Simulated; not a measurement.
# La3Mg3Tl3, r2SCAN: a self-consistent calculation at fixed positions

Program: an electronic-structure code (development build), plane waves with its own PAW datasets. The cell matches entry 7222792 of the Crystallography Open Database, at 1.010 times its volume per atom.

## Input

Lengths are in Å, energies in eV and positions fractional. Keys for the starting density, mixing and convergence are left out.

```yaml
crystal:
  lattice:
    - [7.837842, 0.0, 0.0]
    - [-3.918921, 6.787774, 0.0]
    - [0.0, 0.0, 4.793594]
  atoms:
    - { symbol: La, position: [0.42374, 0.0, 0.0] }
    - { symbol: La, position: [0.57626, 0.57626, 0.0] }
    - { symbol: La, position: [0.0, 0.42374, 0.0] }
    - { symbol: Mg, position: [0.7552, 0.0, 0.5] }
    - { symbol: Mg, position: [0.2448, 0.2448, 0.5] }
    - { symbol: Mg, position: [0.0, 0.7552, 0.5] }
    - { symbol: Tl, position: [0.0, 0.0, 0.0] }
    - { symbol: Tl, position: [0.6667, 0.3333, 0.5] }
    - { symbol: Tl, position: [0.3333, 0.6667, 0.5] }
kpoints:
  mp_grid: { grid: [3, 3, 4], shift: [0.0, 0.0, 0.5] }
magnetization:
  spin_polarized: false
scf:
  occupations: { method: fermi_dirac }
  lower_state_search: "off"
hamiltonian:
  pseudopotentials: { kind: paw }
  xc: r2scan
basis:
  ecutwfc: 500
```

## Result

- Free energy: -58953.3885 eV per cell, -6550.3765 eV per atom (its zero depends on the PAW datasets)
- Energy extrapolated to zero smearing: -58953.3557 eV per cell
- Valence electrons: 102
- k-points at the start of the run: 8
- Spin: not polarised

Electrons near each atom are the smooth valence density's integral over a sphere (radii in Å: La 1.40, Mg 1.40, Tl 1.40). The spheres may overlap, only waves up to 11 Å⁻¹ are summed, and the values aren't ionic charges.

| Atom | Electrons |
|---|---|
| La 1 | 8.15 |
| La 2 | 8.15 |
| La 3 | 8.15 |
| Mg 4 | 8.86 |
| Mg 5 | 8.86 |
| Mg 6 | 8.86 |
| Tl 7 | 11.46 |
| Tl 8 | 11.51 |
| Tl 9 | 11.51 |

Long-wave Fourier components of the smooth valence density, as its integral over the cell times exp(-iG·r), in electrons:

| h k l | d, Å | Re | Im |
|---|---|---|---|
| 0 1 0 | 6.788 | 2.90 | 0.00 |
| 1 0 0 | 6.788 | 2.90 | 0.00 |
| 1 -1 0 | 6.788 | 2.88 | 0.00 |
| 0 0 1 | 4.794 | -14.3 | 0.00 |
| 1 1 0 | 3.919 | 12.5 | 5.25 |
| 1 -2 0 | 3.919 | 12.5 | 5.25 |
| 2 -1 0 | 3.919 | 12.5 | -5.25 |
| 0 1 1 | 3.916 | 4.86 | 0.00 |
| 0 1 -1 | 3.916 | 4.86 | 0.00 |
| 1 0 1 | 3.916 | 4.86 | 0.00 |
| 1 0 -1 | 3.916 | 4.86 | 0.00 |
| 1 -1 1 | 3.916 | 4.87 | 0.00 |
| 1 -1 -1 | 3.916 | 4.87 | 0.00 |
| 0 2 0 | 3.394 | 2.70 | 0.00 |

This state isn't known to be the ground state.
